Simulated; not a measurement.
# SrBi2O6, r2SCAN: a self-consistent calculation at fixed positions

Program: an electronic-structure code (development build), plane waves with its own PAW datasets. The cell is a slab in vacuum. It was generated, and needn't be a real material.

## Input

Lengths are in Å, energies in eV and positions fractional. Keys for the starting density, mixing and convergence are left out.

```yaml
crystal:
  lattice:
    - [5.250919, 0.0, 0.0]
    - [0.061923, -5.555072, 0.0]
    - [0.0, 0.0, 20.32180317]
  atoms:
    - { symbol: Sr, position: [0.957987, 0.438781, 0.58055323] }
    - { symbol: Bi, position: [0.446023, 0.393674, 0.41826997] }
    - { symbol: Bi, position: [0.478638, 0.921385, 0.49497289] }
    - { symbol: O, position: [0.254063, 0.615639, 0.48512874] }
    - { symbol: O, position: [0.261037, 0.035014, 0.57778383] }
    - { symbol: O, position: [0.283307, 0.134539, 0.4289771] }
    - { symbol: O, position: [0.685922, 0.774444, 0.58173003] }
    - { symbol: O, position: [0.727439, 0.738418, 0.42600372] }
    - { symbol: O, position: [0.701302, 0.224868, 0.49552903] }
kpoints:
  mp_grid: { grid: [4, 3, 1], shift: [0.5, 0.5, 0.0] }
magnetization:
  spin_polarized: false
scf:
  occupations: { method: fermi_dirac }
  lower_state_search: "off"
hamiltonian:
  pseudopotentials: { kind: paw }
  xc: r2scan
efield:
  axis: 3
  dipole_correction: true
basis:
  ecutwfc: 500
```

## Result

- Free energy: -31778.2066 eV per cell, -3530.9118 eV per atom (its zero depends on the PAW datasets)
- Energy extrapolated to zero smearing: -31778.0663 eV per cell
- Valence electrons: 76
- k-points at the start of the run: 6
- Spin: not polarised

Electrons near each atom are the smooth valence density's integral over a sphere (radii in Å: Sr 1.40, Bi 1.40, O 0.95). The spheres may overlap, only waves up to 11 Å⁻¹ are summed, and the values aren't ionic charges.

| Atom | Electrons |
|---|---|
| Sr 1 | 7.98 |
| Bi 2 | 13.58 |
| Bi 3 | 13.09 |
| O 4 | 5.69 |
| O 5 | 5.46 |
| O 6 | 6.00 |
| O 7 | 5.49 |
| O 8 | 5.46 |
| O 9 | 5.67 |

Long-wave Fourier components of the smooth valence density, as its integral over the cell times exp(-iG·r), in electrons:

| h k l | d, Å | Re | Im |
|---|---|---|---|
| 0 0 1 | 20.322 | -69.3 | -3.22 |
| 0 0 2 | 10.161 | 51.4 | 5.86 |
| 0 0 3 | 6.774 | -28.0 | -7.55 |
| 0 1 0 | 5.555 | 0.82 | -0.34 |
| 0 1 1 | 5.359 | -5.04 | 2.85 |
| 0 1 -1 | 5.359 | 1.59 | -3.04 |
| 1 0 0 | 5.251 | -21.7 | -3.99 |
| 1 0 1 | 5.084 | 17.4 | 12.2 |
| 1 0 -1 | 5.084 | 23.2 | -4.72 |
| 0 0 4 | 5.080 | 6.02 | 8.26 |
| 0 1 2 | 4.874 | 9.47 | -3.68 |
| 0 1 -2 | 4.874 | -1.47 | 6.14 |
| 1 0 2 | 4.665 | -11.8 | -17.4 |
| 1 0 -2 | 4.665 | -21.7 | 11.3 |

This state isn't known to be the ground state.
